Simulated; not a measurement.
# Nb2Te4, a composed functional: a self-consistent calculation at fixed positions

Program: an electronic-structure code (development build), plane waves with its own PAW datasets. The cell is a known structure type with other elements put in, at an estimated volume. It was generated, and needn't be a real material.

## Input

Lengths are in Å, energies in eV and positions fractional. Keys for the starting density, mixing and convergence are left out.

```yaml
crystal:
  lattice:
    - [1.794738, 3.108573, 0.0]
    - [-1.794738, 3.108573, 0.0]
    - [0.0, 0.0, 14.243658]
  atoms:
    - { symbol: Nb, position: [0.3333, 0.3334, 0.25] }
    - { symbol: Nb, position: [0.6666, 0.6667, 0.75] }
    - { symbol: Te, position: [0.3333, 0.3334, 0.625] }
    - { symbol: Te, position: [0.6666, 0.6667, 0.125] }
    - { symbol: Te, position: [0.3333, 0.3334, 0.875] }
    - { symbol: Te, position: [0.6667, 0.6667, 0.375] }
kpoints:
  mp_grid: { grid: [4, 4, 1], shift: [0, 0, 0] }
magnetization:
  spin_polarized: false
scf:
  occupations: { method: fermi_dirac }
hamiltonian:
  pseudopotentials: { kind: paw }
  xc:
    exchange: pbe
    correlation: pbe
    exx: { coeff: 0.197, omega: 0.314 }
basis:
  ecutwfc: 420
```

## Result

The hybrid ran on the mesh above. Its free energy and density were then corrected to a 6×6×2 mesh, by adding the change that a PBE run showed between the two meshes.

- Free energy: -37044.2358 eV per cell, -6174.0393 eV per atom (its zero depends on the PAW datasets)
- Valence electrons: 90
- k-points at the start of the run: 10
- Spin: not polarised

Electrons near each atom are the smooth valence density's integral over a sphere (radii in Å: Nb 1.40, Te 1.40). The spheres may overlap, only waves up to 11 Å⁻¹ are summed, and the values aren't ionic charges.

| Atom | Electrons |
|---|---|
| Nb 1 | 11.42 |
| Nb 2 | 11.42 |
| Te 3 | 14.26 |
| Te 4 | 14.26 |
| Te 5 | 14.26 |
| Te 6 | 14.26 |

Long-wave Fourier components of the smooth valence density, as its integral over the cell times exp(-iG·r), in electrons:

| h k l | d, Å | Re | Im |
|---|---|---|---|
| 0 0 2 | 7.122 | -22.7 | 0.00 |
| 0 0 4 | 3.561 | -27.0 | 0.00 |
| 0 1 0 | 3.109 | -26.5 | 0.01 |
| 1 0 0 | 3.109 | -26.5 | -0.01 |
| 1 1 0 | 3.109 | -26.5 | 0.00 |
| 0 1 1 | 3.037 | 11.4 | 0.00 |
| 0 1 -1 | 3.037 | -11.4 | 0.00 |
| 1 0 1 | 3.037 | 11.4 | 0.00 |
| 1 0 -1 | 3.037 | -11.4 | 0.00 |
| 1 1 1 | 3.037 | -11.4 | 0.00 |
| 1 1 -1 | 3.037 | 11.4 | -0.01 |
| 0 1 2 | 2.849 | 6.33 | 0.00 |
| 0 1 -2 | 2.849 | 6.33 | 0.00 |
| 1 0 2 | 2.849 | 6.32 | 0.01 |

This state isn't known to be the ground state.
